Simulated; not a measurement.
# Ga7H7Ge7Ca7, PBE: a self-consistent calculation at fixed positions

Program: an electronic-structure code (development build), plane waves with its own PAW datasets. The cell is a slab in vacuum. It was generated, and needn't be a real material.

## Input

Lengths are in Å, energies in eV and positions fractional. Keys for the starting density, mixing and convergence are left out.

```yaml
crystal:
  lattice:
    - [4.17618, 0.0, 0.0]
    - [-0.010345, 4.72222, 0.0]
    - [0.0, 0.0, 33.778483]
  atoms:
    - { symbol: Ga, position: [0.911826, 0.608411, 0.082474] }
    - { symbol: Ga, position: [0.42156, 0.596188, 0.184046] }
    - { symbol: Ga, position: [0.957742, 0.610276, 0.288272] }
    - { symbol: Ga, position: [0.489736, 0.613256, 0.384271] }
    - { symbol: Ga, position: [0.004546, 0.650167, 0.482248] }
    - { symbol: Ga, position: [0.487014, 0.654403, 0.584866] }
    - { symbol: Ga, position: [0.016608, 0.700023, 0.684862] }
    - { symbol: H, position: [0.922288, 0.935487, 0.078061] }
    - { symbol: H, position: [0.444578, 0.972009, 0.186944] }
    - { symbol: H, position: [0.939612, 0.962474, 0.288493] }
    - { symbol: H, position: [0.49399, 0.958975, 0.385381] }
    - { symbol: H, position: [0.956546, 0.036479, 0.486689] }
    - { symbol: H, position: [0.508566, 0.036516, 0.588174] }
    - { symbol: H, position: [0.020034, 0.113154, 0.686195] }
    - { symbol: Ge, position: [0.445988, 0.435491, 0.04845] }
    - { symbol: Ge, position: [0.94068, 0.4524, 0.154859] }
    - { symbol: Ge, position: [0.43553, 0.493506, 0.250829] }
    - { symbol: Ge, position: [0.945508, 0.502895, 0.346798] }
    - { symbol: Ge, position: [0.484405, 0.516909, 0.453719] }
    - { symbol: Ge, position: [0.018642, 0.558283, 0.548412] }
    - { symbol: Ge, position: [0.510815, 0.5833, 0.652639] }
    - { symbol: Ca, position: [0.968245, 0.030266, 0.015687] }
    - { symbol: Ca, position: [0.399017, 0.043837, 0.116169] }
    - { symbol: Ca, position: [0.027178, 0.06323, 0.220565] }
    - { symbol: Ca, position: [0.465917, 0.091119, 0.321098] }
    - { symbol: Ca, position: [0.918202, 0.057557, 0.415447] }
    - { symbol: Ca, position: [0.510759, 0.140461, 0.517722] }
    - { symbol: Ca, position: [0.987814, 0.155997, 0.614196] }
kpoints:
  mp_grid: { grid: [4, 4, 1], shift: [0.5, 0.5, 0.0] }
magnetization:
  spin_polarized: false
scf:
  occupations: { method: cold, width: 0.035 }
  lower_state_search: "off"
hamiltonian:
  pseudopotentials: { kind: paw }
  xc: pbe
basis:
  ecutwfc: 420
```

## Result

- Free energy: -69380.7428 eV per cell, -2477.8837 eV per atom (its zero depends on the PAW datasets)
- Energy extrapolated to zero smearing: -69380.7425 eV per cell
- Valence electrons: 266
- k-points at the start of the run: 8
- Spin: not polarised

Electrons near each atom are the smooth valence density's integral over a sphere (radii in Å: Ga 1.40, H 0.66, Ge 1.40, Ca 1.40). The spheres may overlap, only waves up to 11 Å⁻¹ are summed, and the values aren't ionic charges.

| Atom | Electrons |
|---|---|
| Ga 1 | 12.36 |
| Ga 2 | 12.39 |
| Ga 3 | 12.70 |
| Ga 4 | 12.41 |
| Ga 5 | 12.40 |
| Ga 6 | 12.31 |
| Ga 7 | 11.92 |
| H 8 | 0.73 |
| H 9 | 0.68 |
| H 10 | 0.69 |
| H 11 | 0.72 |
| H 12 | 0.66 |
| H 13 | 0.67 |
| H 14 | 0.57 |
| Ge 15 | 12.96 |
| Ge 16 | 13.15 |
| Ge 17 | 13.20 |
| Ge 18 | 13.49 |
| Ge 19 | 13.23 |
| Ge 20 | 13.26 |
| Ge 21 | 13.10 |
| Ca 22 | 8.39 |
| Ca 23 | 8.47 |
| Ca 24 | 8.52 |
| Ca 25 | 8.49 |
| Ca 26 | 8.48 |
| Ca 27 | 8.49 |
| Ca 28 | 8.47 |

Long-wave Fourier components of the smooth valence density, as the integral over the cell of the density times exp(-iG·r), in electrons:

| h k l | d, Å | Re | Im |
|---|---|---|---|
| 0 0 1 | 33.779 | -60.1 | -77.3 |
| 0 0 2 | 16.889 | 14.5 | -52.9 |
| 0 0 3 | 11.259 | 13.3 | -3.98 |
| 0 0 4 | 8.445 | -11.9 | -9.61 |
| 0 0 5 | 6.756 | -5.25 | -22.1 |
| 0 0 6 | 5.630 | 13.3 | -11.5 |
| 0 0 7 | 4.825 | -6.77 | -6.19 |
| 0 1 0 | 4.722 | -80.0 | 33.1 |
| 0 1 1 | 4.677 | 17.3 | 4.16 |
| 0 1 -1 | 4.677 | 29.5 | -49.2 |
| 0 1 2 | 4.548 | 11.8 | 12.9 |
| 0 1 -2 | 4.548 | -6.09 | -20.4 |
| 0 1 3 | 4.355 | 2.11 | 6.73 |
| 0 1 -3 | 4.355 | 0.34 | 6.57 |

This state isn't known to be the ground state.
